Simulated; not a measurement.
# WSb6, r2SCAN: a self-consistent calculation at fixed positions

Program: an electronic-structure code (development build), plane waves with its own PAW datasets. The cell is a known structure type with other elements put in, at an estimated volume. It was generated, and needn't be a real material.

## Input

Lengths are in Å, energies in eV and positions fractional. Keys for the starting density, mixing and convergence are left out.

```yaml
crystal:
  lattice:
    - [3.149331, 5.454799, 0.0]
    - [-3.149331, 5.454799, 0.0]
    - [-3.149331, 1.818263, 5.752392]
  atoms:
    - { symbol: W, position: [0.0, 0.0, 0.0] }
    - { symbol: Sb, position: [0.375, 0.84, 0.24] }
    - { symbol: Sb, position: [0.785, 0.135, 0.24] }
    - { symbol: Sb, position: [0.08, 0.545, 0.24] }
    - { symbol: Sb, position: [0.625, 0.16, 0.76] }
    - { symbol: Sb, position: [0.215, 0.865, 0.76] }
    - { symbol: Sb, position: [0.92, 0.455, 0.76] }
kpoints:
  mp_grid: { grid: [4, 4, 3], shift: [0.0, 0.5, 0.0] }
magnetization:
  spin_polarized: false
scf:
  occupations: { method: fermi_dirac, width: 0.0405 }
  lower_state_search: "off"
hamiltonian:
  pseudopotentials: { kind: paw }
  xc: r2scan
basis:
  ecutwfc: 500
```

## Result

- Free energy: -49381.4019 eV per cell, -7054.4860 eV per atom (its zero depends on the PAW datasets)
- Energy extrapolated to zero smearing: -49381.3901 eV per cell
- Valence electrons: 104
- k-points at the start of the run: 24
- Spin: not polarised

Electrons near each atom are the smooth valence density's integral over a sphere (radii in Å: W 1.40, Sb 1.40). The spheres may overlap, only waves up to 11 Å⁻¹ are summed, and the values aren't ionic charges.

| Atom | Electrons |
|---|---|
| W 1 | 14.15 |
| Sb 2 | 13.24 |
| Sb 3 | 13.24 |
| Sb 4 | 13.24 |
| Sb 5 | 13.24 |
| Sb 6 | 13.24 |
| Sb 7 | 13.24 |

Long-wave Fourier components of the smooth valence density, as its integral over the cell times exp(-iG·r), in electrons:

| h k l | d, Å | Re | Im |
|---|---|---|---|
| 0 0 1 | 5.752 | 16.4 | 0.00 |
| 0 1 1 | 5.201 | 20.7 | 0.00 |
| 1 1 0 | 5.201 | 20.7 | 0.00 |
| 1 0 0 | 5.201 | 20.7 | 0.00 |
| 0 1 0 | 4.611 | 16.2 | 0.00 |
| 1 0 -1 | 4.611 | 16.2 | 0.00 |
| 1 1 1 | 4.611 | 16.2 | 0.00 |
| 0 1 2 | 3.384 | 4.97 | 0.00 |
| 1 0 1 | 3.384 | 4.98 | 0.00 |
| 1 1 -1 | 3.384 | 4.96 | 0.00 |
| 1 2 1 | 3.149 | -17.8 | 0.00 |
| 1 -1 -1 | 3.149 | -17.8 | 0.00 |
| 2 1 0 | 3.149 | -17.8 | 0.00 |
| 0 1 -1 | 2.917 | 1.18 | 0.00 |

This state isn't known to be the ground state.
